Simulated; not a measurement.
# InPbCoTeO6, PBE +U: a self-consistent calculation at fixed positions

Program: an electronic-structure code (development build), plane waves with its own PAW datasets. The cell is a crystal's, with a point defect. It was generated, and needn't be a real material.

## Input

Lengths are in Å, energies in eV and positions fractional. Keys for the starting density, mixing and convergence are left out.

```yaml
crystal:
  lattice:
    - [-2.579479, 2.713531, 3.98695]
    - [2.661506, -2.809094, 4.112562]
    - [2.542581, 2.772196, -4.054543]
  atoms:
    - { symbol: In, position: [0.215527, 0.757417, 0.494884] }
    - { symbol: Pb, position: [0.753675, 0.26532, 0.519073] }
    - { symbol: Co, position: [0.993714, 0.996513, 0.005988], spin: 0.36 }
    - { symbol: Te, position: [0.499502, 0.516022, 0.0118] }
    - { symbol: O, position: [0.255453, 0.244654, 0.525867] }
    - { symbol: O, position: [0.281671, 0.746131, 0.998687] }
    - { symbol: O, position: [0.752952, 0.727717, 0.485671] }
    - { symbol: O, position: [0.747831, 0.253934, 0.989091] }
    - { symbol: O, position: [0.265798, 0.294372, 0.985896] }
    - { symbol: O, position: [0.752518, 0.720528, 0.97167] }
kpoints:
  mp_grid: { grid: [4, 4, 5], shift: [0.0, 0.0, 0.5] }
magnetization:
  spin_polarized: true
scf:
  occupations: { method: fermi_dirac, width: 0.0107 }
hamiltonian:
  pseudopotentials: { kind: paw }
  xc: pbe
  hubbard:
    projectors: atomic
    sites:
      - { species: Co, l: d, u_eff: 3.85 }
      - { species: O, l: p, u_eff: 5.35 }
basis:
  ecutwfc: 420
```

## Result

- Free energy: -32998.9976 eV per cell, -3299.8998 eV per atom (its zero depends on the PAW datasets)
- Energy extrapolated to zero smearing: -32998.9972 eV per cell
- Valence electrons: 96
- k-points at the start of the run: 42
- Spin: collinear
- Total spin moment of the cell: about 3.0 μB

Electrons near each atom are the smooth valence density's integral over a sphere (radii in Å: In 1.40, Pb 1.40, Co 1.39, Te 1.40, O 0.95). The spheres may overlap, only waves up to 11 Å⁻¹ are summed, and the values aren't ionic charges. The spin moments are the program's own, from other spheres that don't overlap.

| Atom | Electrons | Spin moment, μB |
|---|---|---|
| In 1 | 11.11 | 0.00 |
| Pb 2 | 11.83 | 0.00 |
| Co 3 | 16.90 | 2.54 |
| Te 4 | 16.57 | 0.01 |
| O 5 | 5.92 | 0.03 |
| O 6 | 5.99 | 0.02 |
| O 7 | 5.93 | 0.03 |
| O 8 | 5.83 | 0.04 |
| O 9 | 5.93 | 0.02 |
| O 10 | 5.80 | 0.03 |

Long-wave Fourier components of the smooth valence density, as its integral over the cell times exp(-iG·r), in electrons:

| h k l | d, Å | Re | Im |
|---|---|---|---|
| 0 1 -1 | 4.592 | -1.83 | 1.90 |
| 1 0 0 | 4.491 | 3.23 | 1.28 |
| 0 1 0 | 4.420 | -1.10 | 1.13 |
| 1 0 -1 | 4.336 | -0.18 | -0.11 |
| 1 1 -1 | 4.048 | 17.3 | 1.91 |
| 1 -1 0 | 3.800 | 16.8 | -1.90 |
| 0 0 1 | 3.749 | 16.6 | 1.56 |
| 0 2 -1 | 2.816 | 26.5 | 2.50 |
| 1 1 -2 | 2.752 | 26.0 | 4.05 |
| 1 1 0 | 2.749 | 25.6 | -0.14 |
| 1 -1 1 | 2.742 | 25.1 | 4.51 |
| 2 0 -1 | 2.728 | 25.2 | 9.07 |
| 1 -1 -1 | 2.601 | 23.7 | 5.30 |
| 1 2 -2 | 2.445 | 4.89 | 0.92 |

This state isn't known to be the ground state.
